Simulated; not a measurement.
# SrSiPd3, a composed functional: a self-consistent calculation at fixed positions

Program: an electronic-structure code (development build), plane waves with its own PAW datasets. The cell is disordered. It was generated, and needn't be a real material.

## Input

Lengths are in Å, energies in eV and positions fractional. Keys for the starting density, mixing and convergence are left out.

```yaml
crystal:
  lattice:
    - [4.200276, -0.856162, -0.07644]
    - [-0.307355, 4.70582, -0.208612]
    - [0.635315, 0.642757, 4.310692]
  atoms:
    - { symbol: Sr, position: [0.296217, 0.633184, 0.053226] }
    - { symbol: Si, position: [0.635952, 0.274883, 0.255192] }
    - { symbol: Pd, position: [0.767019, 0.414724, 0.728759] }
    - { symbol: Pd, position: [0.186594, 0.134163, 0.725485] }
    - { symbol: Pd, position: [0.834097, 0.868283, 0.363605] }
kpoints:
  mp_grid: { grid: [5, 4, 4], shift: [0.5, 0.0, 0.0] }
magnetization:
  spin_polarized: false
scf:
  occupations: { method: fermi_dirac }
  lower_state_search: "off"
hamiltonian:
  pseudopotentials: { kind: paw }
  xc: { exchange: r2scan, correlation: pbesol }
basis:
  ecutwfc: 500
```

## Result

- Free energy: -25185.1051 eV per cell, -5037.0210 eV per atom (its zero depends on the PAW datasets)
- Energy extrapolated to zero smearing: -25185.0680 eV per cell
- Valence electrons: 68
- k-points at the start of the run: 42
- Spin: not polarised

Electrons near each atom are the smooth valence density's integral over a sphere (radii in Å: Sr 1.40, Si 1.40, Pd 1.40). The spheres may overlap, only waves up to 11 Å⁻¹ are summed, and the values aren't ionic charges.

| Atom | Electrons |
|---|---|
| Sr 1 | 8.38 |
| Si 2 | 3.84 |
| Pd 3 | 17.83 |
| Pd 4 | 17.54 |
| Pd 5 | 17.59 |

Long-wave Fourier components of the smooth valence density, as its integral over the cell times exp(-iG·r), in electrons:

| h k l | d, Å | Re | Im |
|---|---|---|---|
| 0 1 0 | 4.521 | 2.22 | -4.94 |
| 0 0 1 | 4.352 | -7.48 | 13.4 |
| 1 0 0 | 4.106 | 11.0 | 8.76 |
| 1 -1 0 | 3.562 | 13.6 | -8.47 |
| 0 1 1 | 3.347 | 13.9 | -7.62 |
| 1 0 1 | 3.190 | 0.27 | -8.72 |
| 0 1 -1 | 2.959 | -28.8 | 6.79 |
| 1 0 -1 | 2.817 | -11.4 | -12.2 |
| 1 -1 1 | 2.772 | 4.72 | 0.42 |
| 1 -1 -1 | 2.742 | -24.0 | 6.55 |
| 1 1 0 | 2.695 | 0.96 | -7.03 |
| 1 1 1 | 2.468 | 30.3 | -1.55 |
| 0 2 0 | 2.261 | 1.89 | 4.87 |
| 1 -2 0 | 2.258 | 26.1 | 1.97 |

This state isn't known to be the ground state.
